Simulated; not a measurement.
# Cr4Te8, a composed functional: a self-consistent calculation at fixed positions

Program: an electronic-structure code (development build), plane waves with its own PAW datasets. The cell is a known structure type with other elements put in, at an estimated volume. It was generated, and needn't be a real material.

## Input

Lengths are in Å, energies in eV and positions fractional. Keys for the starting density, mixing and convergence are left out.

```yaml
crystal:
  lattice:
    - [6.34148592, 0.0, 0.0]
    - [0.0, 6.34148592, 0.0]
    - [0.0, 0.0, 6.34148592]
  atoms:
    - { symbol: Cr, position: [0.0, 0.0, 0.0] }
    - { symbol: Cr, position: [0.5, 0.0, 0.5] }
    - { symbol: Cr, position: [0.5, 0.5, 0.0] }
    - { symbol: Cr, position: [0.0, 0.5, 0.5] }
    - { symbol: Te, position: [0.384, 0.384, 0.384] }
    - { symbol: Te, position: [0.116, 0.616, 0.884] }
    - { symbol: Te, position: [0.884, 0.116, 0.616] }
    - { symbol: Te, position: [0.616, 0.884, 0.116] }
    - { symbol: Te, position: [0.616, 0.616, 0.616] }
    - { symbol: Te, position: [0.884, 0.384, 0.116] }
    - { symbol: Te, position: [0.116, 0.884, 0.384] }
    - { symbol: Te, position: [0.384, 0.116, 0.884] }
kpoints:
  mp_grid: { grid: [3, 3, 3], shift: [0.0, 0.0, 0.0] }
magnetization:
  spin_polarized: false
scf:
  occupations: { method: fermi_dirac }
  lower_state_search: "off"
hamiltonian:
  pseudopotentials: { kind: paw }
  xc: { exchange: r2scan, correlation: pbe }
basis:
  ecutwfc: 500
```

## Result

- Free energy: -69480.2319 eV per cell, -5790.0193 eV per atom (its zero depends on the PAW datasets)
- Energy extrapolated to zero smearing: -69479.9529 eV per cell
- Valence electrons: 184
- k-points at the start of the run: 4
- Spin: not polarised

Electrons near each atom are the smooth valence density's integral over a sphere (radii in Å: Cr 1.40, Te 1.40). The spheres may overlap, only waves up to 11 Å⁻¹ are summed, and the values aren't ionic charges.

| Atom | Electrons |
|---|---|
| Cr 1 | 13.48 |
| Cr 2 | 13.48 |
| Cr 3 | 13.48 |
| Cr 4 | 13.48 |
| Te 5 | 14.36 |
| Te 6 | 14.36 |
| Te 7 | 14.36 |
| Te 8 | 14.36 |
| Te 9 | 14.36 |
| Te 10 | 14.36 |
| Te 11 | 14.36 |
| Te 12 | 14.36 |

Long-wave Fourier components of the smooth valence density, as the integral over the cell of the density times exp(-iG·r), in electrons:

| h k l | d, Å | Re | Im |
|---|---|---|---|
| 1 1 1 | 3.661 | 6.11 | 0.00 |
| 1 1 -1 | 3.661 | 6.11 | 0.00 |
| 1 -1 1 | 3.661 | 6.11 | 0.00 |
| 1 -1 -1 | 3.661 | 6.11 | 0.00 |
| 0 0 2 | 3.171 | 47.9 | 0.00 |
| 0 2 0 | 3.171 | 47.9 | 0.00 |
| 2 0 0 | 3.171 | 47.9 | 0.00 |
| 0 2 1 | 2.836 | 47.4 | 0.00 |
| 0 2 -1 | 2.836 | -47.4 | 0.00 |
| 1 0 2 | 2.836 | 47.4 | 0.00 |
| 1 0 -2 | 2.836 | -47.4 | 0.00 |
| 2 1 0 | 2.836 | 47.4 | 0.00 |
| 2 -1 0 | 2.836 | -47.4 | 0.00 |
| 1 1 2 | 2.589 | -32.0 | 0.00 |

This state isn't known to be the ground state. Spin polarisation was switched off, and a magnetic state may lie much lower.
